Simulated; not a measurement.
# Br2Li2O4H8, PBE: a self-consistent calculation at fixed positions

Program: an electronic-structure code (development build), plane waves with its own PAW datasets. The cell is strained, with displaced atoms. It was generated, and needn't be a real material.

## Input

Lengths are in Å, energies in eV and positions fractional. Keys for the starting density, mixing and convergence are left out.

```yaml
crystal:
  lattice:
    - [5.281181, 0.195478, 0.121091]
    - [2.851341, 5.657053, -0.115792]
    - [1.114654, 2.451129, 5.509414]
  atoms:
    - { symbol: Br, position: [0.243838, 0.123721, 0.237405] }
    - { symbol: Br, position: [0.741192, 0.877954, 0.767724] }
    - { symbol: Li, position: [0.301115, 0.385193, 0.48437] }
    - { symbol: Li, position: [0.700535, 0.622127, 0.519258] }
    - { symbol: O, position: [0.97735, 0.714507, 0.299273] }
    - { symbol: O, position: [0.010563, 0.28417, 0.705716] }
    - { symbol: O, position: [0.617842, 0.481732, 0.289035] }
    - { symbol: O, position: [0.387438, 0.521904, 0.716955] }
    - { symbol: H, position: [0.000934, 0.861011, 0.306254] }
    - { symbol: H, position: [0.033243, 0.133891, 0.68907] }
    - { symbol: H, position: [0.809749, 0.360814, 0.308424] }
    - { symbol: H, position: [0.201563, 0.626784, 0.700049] }
    - { symbol: H, position: [0.577885, 0.617438, 0.141846] }
    - { symbol: H, position: [0.414853, 0.387544, 0.843396] }
    - { symbol: H, position: [0.979736, 0.775642, 0.121099] }
    - { symbol: H, position: [0.029075, 0.226609, 0.871517] }
kpoints:
  mp_grid: { grid: [4, 4, 3], shift: [0.0, 0.0, 0.0] }
magnetization:
  spin_polarized: false
scf:
  occupations: { method: fermi_dirac }
  lower_state_search: "off"
hamiltonian:
  pseudopotentials: { kind: paw }
  xc: pbe
basis:
  ecutwfc: 420
```

## Result

- Free energy: -8379.5615 eV per cell, -523.7226 eV per atom (its zero depends on the PAW datasets)
- Energy extrapolated to zero smearing: -8379.5615 eV per cell
- Valence electrons: 52
- k-points at the start of the run: 26
- Spin: not polarised

Electrons near each atom are the smooth valence density's integral over a sphere (radii in Å: Br 1.40, Li 1.40, O 0.95, H 0.66). The spheres may overlap, only waves up to 11 Å⁻¹ are summed, and the values aren't ionic charges.

| Atom | Electrons |
|---|---|
| Br 1 | 6.14 |
| Br 2 | 6.13 |
| Li 3 | 3.29 |
| Li 4 | 3.42 |
| O 5 | 5.98 |
| O 6 | 6.09 |
| O 7 | 6.12 |
| O 8 | 6.23 |
| H 9 | 0.94 |
| H 10 | 1.10 |
| H 11 | 1.18 |
| H 12 | 1.33 |
| H 13 | 1.17 |
| H 14 | 1.42 |
| H 15 | 0.99 |
| H 16 | 1.14 |

Long-wave Fourier components of the smooth valence density, as its integral over the cell times exp(-iG·r), in electrons:

| h k l | d, Å | Re | Im |
|---|---|---|---|
| 0 0 1 | 5.558 | -8.67 | 0.20 |
| 0 1 0 | 5.154 | -10.2 | 0.15 |
| 0 1 1 | 4.763 | 9.86 | -0.10 |
| 1 0 0 | 4.630 | 2.99 | 0.35 |
| 1 1 0 | 4.598 | -1.41 | -0.69 |
| 1 1 1 | 4.367 | -2.70 | 0.29 |
| 1 0 1 | 3.587 | 0.88 | -0.62 |
| 1 0 -1 | 3.529 | -1.45 | 0.34 |
| 0 1 -1 | 3.228 | 1.53 | 0.04 |
| 1 2 1 | 3.124 | 1.26 | -0.26 |
| 1 1 -1 | 3.058 | 0.80 | -0.14 |
| 0 1 2 | 2.945 | 0.23 | 0.00 |
| 1 -1 0 | 2.872 | 12.8 | 0.26 |
| 1 1 2 | 2.859 | -6.77 | 0.38 |

This state isn't known to be the ground state.
